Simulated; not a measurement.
# S4Cu2Sc2, r2SCAN: a self-consistent calculation at fixed positions

Program: an electronic-structure code (development build), plane waves with its own PAW datasets. The cell is strained, with displaced atoms. It was generated, and needn't be a real material.

## Input

Lengths are in Å, energies in eV and positions fractional. Keys for the starting density, mixing and convergence are left out.

```yaml
crystal:
  lattice:
    - [5.404004, 3.171933, 0.042848]
    - [-1.750789, 3.084385, 0.006591]
    - [1.856218, 3.157686, 6.11605]
  atoms:
    - { symbol: S, position: [0.269145, 0.6012, 0.794312] }
    - { symbol: S, position: [0.786723, 0.110117, 0.761707] }
    - { symbol: S, position: [0.208915, 0.865376, 0.250357] }
    - { symbol: S, position: [0.71543, 0.381982, 0.252594] }
    - { symbol: Cu, position: [0.431572, 0.758479, 0.42334] }
    - { symbol: Cu, position: [0.91335, 0.284115, 0.430562] }
    - { symbol: Sc, position: [0.002111, 0.957217, 0.994868] }
    - { symbol: Sc, position: [0.506017, 0.514446, 0.969186] }
kpoints:
  mp_grid: { grid: [3, 5, 3], shift: [0.0, 0.0, 0.0] }
magnetization:
  spin_polarized: true
scf:
  occupations: { method: fermi_dirac, width: 0.1211 }
hamiltonian:
  pseudopotentials: { kind: paw }
  xc: r2scan
basis:
  ecutwfc: 500
```

## Result

- Free energy: -21177.6582 eV per cell, -2647.2073 eV per atom (its zero depends on the PAW datasets)
- Energy extrapolated to zero smearing: -21177.6562 eV per cell
- Valence electrons: 84
- k-points at the start of the run: 23
- Spin: collinear, with every site's spin moment under 0.01 μB

Electrons near each atom are the smooth valence density's integral over a sphere (radii in Å: S 1.32, Cu 1.40, Sc 1.40). The spheres may overlap, only waves up to 11 Å⁻¹ are summed, and the values aren't ionic charges.

| Atom | Electrons |
|---|---|
| S 1 | 5.70 |
| S 2 | 5.75 |
| S 3 | 5.59 |
| S 4 | 5.71 |
| Cu 5 | 18.74 |
| Cu 6 | 19.08 |
| Sc 7 | 9.84 |
| Sc 8 | 9.78 |

Long-wave Fourier components of the smooth valence density, as the integral over the cell of the density times exp(-iG·r), in electrons:

| h k l | d, Å | Re | Im |
|---|---|---|---|
| 0 0 1 | 6.091 | -11.6 | -13.7 |
| 1 0 1 | 5.602 | 0.97 | -2.62 |
| 1 0 0 | 5.541 | -0.21 | 1.93 |
| 1 0 2 | 3.429 | 0.70 | -2.58 |
| 0 1 1 | 3.408 | 2.69 | 3.04 |
| 0 1 0 | 3.402 | -3.02 | 2.95 |
| 1 0 -1 | 3.387 | 0.27 | -2.12 |
| 2 0 1 | 3.132 | 3.50 | -28.3 |
| 1 1 1 | 3.106 | -14.8 | 22.6 |
| 1 -1 0 | 3.067 | -10.0 | 22.4 |
| 0 0 2 | 3.045 | 19.6 | 28.1 |
| 2 0 2 | 2.801 | 10.4 | 27.7 |
| 1 1 2 | 2.778 | 29.8 | -4.09 |
| 2 0 0 | 2.771 | 18.9 | 22.0 |

This state isn't known to be the ground state.
